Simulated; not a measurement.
# CdSe, r2SCAN: a self-consistent calculation at fixed positions

Program: an electronic-structure code (development build), plane waves with its own PAW datasets. The cell is a known structure type with other elements put in, then strained and with its atoms displaced. It was generated, and needn't be a real material.

## Input

Lengths are in Å, energies in eV and positions fractional. Keys for the starting density, mixing and convergence are left out.

```yaml
crystal:
  lattice:
    - [-0.000644, 2.969769, 2.996467]
    - [3.044009, -0.022144, 3.017967]
    - [3.02038, 2.96764, 0.001486]
  atoms:
    - { symbol: Cd, position: [0.033257, 0.973065, 0.002609] }
    - { symbol: Se, position: [0.272901, 0.295583, 0.259883] }
kpoints:
  mp_grid: { grid: [5, 5, 5], shift: [0.0, 0.0, 0.5] }
magnetization:
  spin_polarized: false
scf:
  occupations: { method: fermi_dirac }
  lower_state_search: "off"
hamiltonian:
  pseudopotentials: { kind: paw }
  xc: r2scan
basis:
  ecutwfc: 500
```

## Result

- Free energy: -13747.5461 eV per cell, -6873.7730 eV per atom (its zero depends on the PAW datasets)
- Energy extrapolated to zero smearing: -13747.5461 eV per cell
- Valence electrons: 36
- k-points at the start of the run: 63
- Spin: not polarised

Electrons near each atom are the smooth valence density's integral over a sphere (radii in Å: Cd 1.40, Se 1.40). The spheres may overlap, only waves up to 11 Å⁻¹ are summed, and the values aren't ionic charges.

| Atom | Electrons |
|---|---|
| Cd 1 | 18.82 |
| Se 2 | 15.24 |

Long-wave Fourier components of the smooth valence density, as its integral over the cell times exp(-iG·r), in electrons:

| h k l | d, Å | Re | Im |
|---|---|---|---|
| 0 1 0 | 3.497 | 11.1 | -9.03 |
| 1 0 0 | 3.464 | 12.6 | -14.8 |
| 1 1 1 | 3.463 | 20.2 | 9.66 |
| 0 0 1 | 3.461 | 13.9 | -12.1 |
| 0 1 1 | 3.032 | 3.06 | 5.83 |
| 1 1 0 | 3.006 | 3.53 | 4.03 |
| 1 0 1 | 2.980 | 2.43 | -0.78 |
| 1 2 1 | 2.143 | 15.9 | -4.64 |
| 1 -1 0 | 2.134 | 17.5 | -2.55 |
| 1 0 -1 | 2.127 | 18.0 | -2.59 |
| 0 1 -1 | 2.123 | 17.8 | 0.03 |
| 1 1 2 | 2.117 | 16.9 | -5.01 |
| 2 1 1 | 2.109 | 16.1 | -7.43 |
| 0 2 1 | 1.833 | 12.0 | 8.33 |

This state isn't known to be the ground state.
